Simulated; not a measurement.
# Pt3Cr, r2SCAN with spin-orbit coupling: a self-consistent calculation at fixed positions

Program: an electronic-structure code (development build), plane waves with its own PAW datasets. The cell is strained, with displaced atoms. It was generated, and needn't be a real material.

## Input

Lengths are in Å, energies in eV and positions fractional. Keys for the starting density, mixing and convergence are left out.

```yaml
crystal:
  lattice:
    - [3.734561, 0.096791, -0.034638]
    - [0.096791, 3.763885, 0.152195]
    - [-0.034638, 0.152195, 3.788098]
  atoms:
    - { symbol: Pt, position: [0.015649, 0.52661, 0.489012] }
    - { symbol: Pt, position: [0.477944, 0.010389, 0.433601] }
    - { symbol: Pt, position: [0.517411, 0.505052, 0.987818] }
    - { symbol: Cr, position: [0.035443, 0.012734, 0.025974] }
kpoints:
  mp_grid: { grid: [5, 5, 5], shift: [0.5, 0.5, 0.5] }
magnetization:
  noncollinear: true
  spin_orbit: true
scf:
  occupations: { method: fermi_dirac }
hamiltonian:
  pseudopotentials: { kind: paw_fr }
  xc: r2scan
basis:
  ecutwfc: 500
```

## Result

- Free energy: -40916.0489 eV per cell, -10229.0122 eV per atom (its zero depends on the PAW datasets)
- Energy extrapolated to zero smearing: -40915.9488 eV per cell
- Valence electrons: 68
- k-points at the start of the run: 63
- Spin: spinor wavefunctions, with every site's spin moment under 0.01 μB

Electrons near each atom are the smooth valence density's integral over a sphere (radii in Å: Pt 1.40, Cr 1.40). The spheres may overlap, only waves up to 11 Å⁻¹ are summed, and the values aren't ionic charges.

| Atom | Electrons |
|---|---|
| Pt 1 | 17.49 |
| Pt 2 | 17.62 |
| Pt 3 | 17.51 |
| Cr 4 | 14.02 |

Long-wave Fourier components of the smooth valence density, as the integral over the cell of the density times exp(-iG·r), in electrons:

| h k l | d, Å | Re | Im |
|---|---|---|---|
| 0 0 1 | 3.778 | -1.26 | -6.91 |
| 0 1 0 | 3.751 | -2.11 | 0.86 |
| 1 0 0 | 3.730 | -2.32 | -4.00 |
| 0 1 1 | 2.777 | -0.84 | -7.09 |
| 1 1 0 | 2.718 | -1.21 | -2.15 |
| 1 0 -1 | 2.684 | -1.14 | 0.24 |
| 1 0 1 | 2.626 | -3.04 | 2.36 |
| 1 -1 0 | 2.578 | -0.78 | -4.47 |
| 0 1 -1 | 2.560 | -0.04 | 3.84 |
| 1 1 1 | 2.253 | 28.7 | -1.71 |
| 1 -1 -1 | 2.203 | 29.3 | -2.57 |
| 1 1 -1 | 2.162 | 27.8 | -7.37 |
| 1 -1 1 | 2.063 | 25.2 | 2.78 |
| 0 0 2 | 1.889 | 20.9 | 3.91 |

A later search on this cell and these settings reached a lower state, so the state above isn't the ground state.
